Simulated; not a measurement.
# Se4SnCdCu2, LDA +U: a self-consistent calculation at fixed positions

Program: an electronic-structure code (development build), plane waves with its own PAW datasets. The cell matches entry 1531985 of the Crystallography Open Database, at 1.048 times its volume per atom.

## Input

Lengths are in Å, energies in eV and positions fractional. Keys for the starting density, mixing and convergence are left out.

```yaml
crystal:
  lattice:
    - [0.0, 5.924759, 0.0]
    - [5.924759, 0.0, 0.0]
    - [2.962379, 2.962379, -5.790952]
  atoms:
    - { symbol: Se, position: [0.39975, 0.39975, 0.7247] }
    - { symbol: Se, position: [0.60025, 0.12445, 0.2753] }
    - { symbol: Se, position: [0.87555, 0.87555, 0.7247] }
    - { symbol: Se, position: [0.12445, 0.60025, 0.2753] }
    - { symbol: Sn, position: [0.5, 0.5, 0.0] }
    - { symbol: Cd, position: [0.0, 0.0, 0.0] }
    - { symbol: Cu, position: [0.75, 0.25, 0.5], spin: 1.0 }
    - { symbol: Cu, position: [0.25, 0.75, 0.5], spin: 1.0 }
kpoints:
  mp_grid: { grid: [4, 4, 3], shift: [0.5, 0.5, 0.5] }
magnetization:
  spin_polarized: true
scf:
  occupations: { method: cold, width: 0.0841 }
hamiltonian:
  pseudopotentials: { kind: paw }
  xc: lda
  hubbard:
    projectors: all-electron-ortho-atomic
    sites:
      - { species: Cu, l: d, u_eff: 1.97 }
      - { species: Se, l: p, u_eff: 0.0 }
    v: [{ species: [Cu, Se], l: [d, p], v: 1.33, r_cut: 2.962 }]
basis:
  ecutwfc: 420
```

## Result

- Free energy: -48643.8414 eV per cell, -6080.4802 eV per atom (its zero depends on the PAW datasets)
- Energy extrapolated to zero smearing: -48643.8414 eV per cell
- Valence electrons: 136
- k-points at the start of the run: 16
- Spin: collinear, with every site's spin moment under 0.01 μB

Electrons near each atom are the smooth valence density's integral over a sphere (radii in Å: Se 1.40, Sn 1.40, Cd 1.40, Cu 1.40). The spheres may overlap, only waves up to 11 Å⁻¹ are summed, and the values aren't ionic charges.

| Atom | Electrons |
|---|---|
| Se 1 | 15.09 |
| Se 2 | 15.09 |
| Se 3 | 15.09 |
| Se 4 | 15.09 |
| Sn 5 | 12.36 |
| Cd 6 | 18.69 |
| Cu 7 | 18.58 |
| Cu 8 | 18.58 |

Long-wave Fourier components of the smooth valence density, as its integral over the cell times exp(-iG·r), in electrons:

| h k l | d, Å | Re | Im |
|---|---|---|---|
| 0 0 1 | 5.791 | -14.7 | 0.00 |
| 0 1 0 | 5.275 | 3.22 | 0.00 |
| 0 1 1 | 5.275 | 3.22 | 0.00 |
| 1 0 0 | 5.275 | 3.22 | 0.00 |
| 1 0 1 | 5.275 | 3.22 | 0.00 |
| 1 1 1 | 4.189 | -6.48 | 0.00 |
| 1 -1 0 | 4.189 | -6.48 | 0.00 |
| 1 1 2 | 3.394 | 54.0 | -46.0 |
| 1 -1 1 | 3.394 | 54.0 | 46.0 |
| 1 -1 -1 | 3.394 | 54.0 | -46.0 |
| 1 1 0 | 3.394 | 54.0 | 46.0 |
| 0 1 -1 | 3.235 | 8.50 | 0.00 |
| 1 0 2 | 3.235 | 8.50 | 0.00 |
| 1 0 -1 | 3.235 | 8.50 | 0.00 |

This state isn't known to be the ground state.
